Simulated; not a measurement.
# Mn2C2O6, r2SCAN: a self-consistent calculation at fixed positions

Program: an electronic-structure code (development build), plane waves with its own PAW datasets. The cell matches entry 9000097 of the Crystallography Open Database, at 1.031 times its volume per atom.

## Input

Lengths are in Å, energies in eV and positions fractional. Keys for the starting density, mixing and convergence are left out.

```yaml
crystal:
  lattice:
    - [2.41321846, 1.39327234, 5.27525484]
    - [-2.41321846, 1.39327234, 5.27525484]
    - [0.0, -2.78654469, 5.27525484]
  atoms:
    - { symbol: Mn, position: [0.0, 0.0, 0.0] }
    - { symbol: Mn, position: [0.5, 0.5, 0.5] }
    - { symbol: C, position: [0.25, 0.25, 0.25] }
    - { symbol: C, position: [0.75, 0.75, 0.75] }
    - { symbol: O, position: [0.5192, 0.9808, 0.25] }
    - { symbol: O, position: [0.25, 0.5192, 0.9808] }
    - { symbol: O, position: [0.9808, 0.25, 0.5192] }
    - { symbol: O, position: [0.4808, 0.0192, 0.75] }
    - { symbol: O, position: [0.75, 0.4808, 0.0192] }
    - { symbol: O, position: [0.0192, 0.75, 0.4808] }
kpoints:
  mp_grid: { grid: [5, 5, 5], shift: [0.0, 0.0, 0.0] }
magnetization:
  spin_polarized: false
scf:
  occupations: { method: gaussian, width: 0.0248 }
  lower_state_search: "off"
hamiltonian:
  pseudopotentials: { kind: paw }
  xc: r2scan
basis:
  ecutwfc: 500
```

## Result

- Free energy: -11716.8988 eV per cell, -1171.6899 eV per atom (its zero depends on the PAW datasets)
- Energy extrapolated to zero smearing: -11716.8947 eV per cell
- Valence electrons: 74
- k-points at the start of the run: 19
- Spin: not polarised

Electrons near each atom are the smooth valence density's integral over a sphere (radii in Å: Mn 1.40, C 1.06, O 0.95). The spheres may overlap, only waves up to 11 Å⁻¹ are summed, and the values aren't ionic charges.

| Atom | Electrons |
|---|---|
| Mn 1 | 14.05 |
| Mn 2 | 14.05 |
| C 3 | 5.77 |
| C 4 | 5.77 |
| O 5 | 5.94 |
| O 6 | 5.94 |
| O 7 | 5.94 |
| O 8 | 5.94 |
| O 9 | 5.94 |
| O 10 | 5.94 |

Long-wave Fourier components of the smooth valence density, as its integral over the cell times exp(-iG·r), in electrons:

| h k l | d, Å | Re | Im |
|---|---|---|---|
| 1 0 1 | 3.696 | 10.6 | 0.00 |
| 0 1 1 | 3.696 | 10.6 | 0.00 |
| 1 1 0 | 3.696 | 10.6 | 0.00 |
| 1 1 2 | 2.873 | 30.4 | 0.00 |
| 2 1 1 | 2.873 | 30.4 | 0.00 |
| 1 2 1 | 2.873 | 30.4 | 0.00 |
| 2 2 2 | 2.638 | -8.68 | 0.00 |
| 0 1 -1 | 2.413 | 11.6 | 0.00 |
| 1 0 -1 | 2.413 | 11.6 | 0.00 |
| 1 -1 0 | 2.413 | 11.6 | 0.00 |
| 0 1 2 | 2.195 | -15.0 | 0.00 |
| 0 2 1 | 2.195 | 15.0 | 0.00 |
| 1 0 2 | 2.195 | 15.0 | 0.00 |
| 2 0 1 | 2.195 | -15.0 | 0.00 |

This state isn't known to be the ground state.
